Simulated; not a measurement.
# Au2O2Ni, PBE +U: a self-consistent calculation at fixed positions

Program: an electronic-structure code (development build), plane waves with its own PAW datasets. The cell is a known structure type with other elements put in, then strained and with its atoms displaced. It was generated, and needn't be a real material.

## Input

Lengths are in Å, energies in eV and positions fractional. Keys for the starting density, mixing and convergence are left out.

```yaml
crystal:
  lattice:
    - [2.829017, 0.039402, 0.031613]
    - [-1.380385, 2.452009, -0.065025]
    - [-1.316039, 0.647625, 7.790691]
  atoms:
    - { symbol: Au, position: [0.208357, 0.781989, 0.643104] }
    - { symbol: Au, position: [0.780724, 0.206606, 0.355493] }
    - { symbol: O, position: [0.373388, 0.622147, 0.12483] }
    - { symbol: O, position: [0.625601, 0.376264, 0.872528] }
    - { symbol: Ni, position: [0.007632, 0.000133, 0.000175] }
kpoints:
  mp_grid: { grid: [7, 7, 3], shift: [0.0, 0.0, 0.0] }
magnetization:
  spin_polarized: true
scf:
  occupations: { method: fermi_dirac }
hamiltonian:
  pseudopotentials: { kind: paw }
  xc: pbe
  hubbard:
    projectors: all-electron-ortho-atomic
    sites:
      - { species: Ni, l: d, u_eff: 2.7 }
      - { species: O, l: p, u_eff: 3.72 }
basis:
  ecutwfc: 420
```

## Result

- Free energy: -33264.5446 eV per cell, -6652.9089 eV per atom (its zero depends on the PAW datasets)
- Energy extrapolated to zero smearing: -33264.5145 eV per cell
- Valence electrons: 68
- k-points at the start of the run: 74
- Spin: collinear
- Total spin moment of the cell: about 1.2 μB

Electrons near each atom are the smooth valence density's integral over a sphere (radii in Å: Au 1.40, O 0.95, Ni 1.38). The spheres may overlap, only waves up to 11 Å⁻¹ are summed, and the values aren't ionic charges. The spin moments are the program's own, from other spheres that don't overlap.

| Atom | Electrons | Spin moment, μB |
|---|---|---|
| Au 1 | 17.91 | -0.02 |
| Au 2 | 17.91 | -0.01 |
| O 3 | 5.76 | -0.01 |
| O 4 | 5.75 | -0.02 |
| Ni 5 | 18.77 | 1.13 |

Long-wave Fourier components of the smooth valence density, as its integral over the cell times exp(-iG·r), in electrons:

| h k l | d, Å | Re | Im |
|---|---|---|---|
| 0 0 1 | 7.817 | 3.44 | -0.05 |
| 0 0 2 | 3.908 | 8.32 | -0.09 |
| 0 0 3 | 2.606 | 25.1 | 0.06 |
| 1 0 0 | 2.471 | 11.1 | -0.45 |
| 0 1 0 | 2.466 | 11.1 | 0.12 |
| 1 0 -1 | 2.431 | -4.87 | -1.07 |
| 1 -1 -1 | 2.402 | 10.4 | -0.52 |
| 0 1 1 | 2.397 | -4.89 | -0.69 |
| 1 -1 0 | 2.393 | -4.53 | -0.53 |
| 0 1 -1 | 2.309 | 15.2 | 0.37 |
| 1 0 1 | 2.288 | 15.2 | -0.23 |
| 1 -1 -2 | 2.210 | 15.0 | -0.49 |
| 1 0 -2 | 2.196 | 30.8 | -0.20 |
| 1 -1 1 | 2.189 | 30.8 | -0.46 |

This state isn't known to be the ground state.
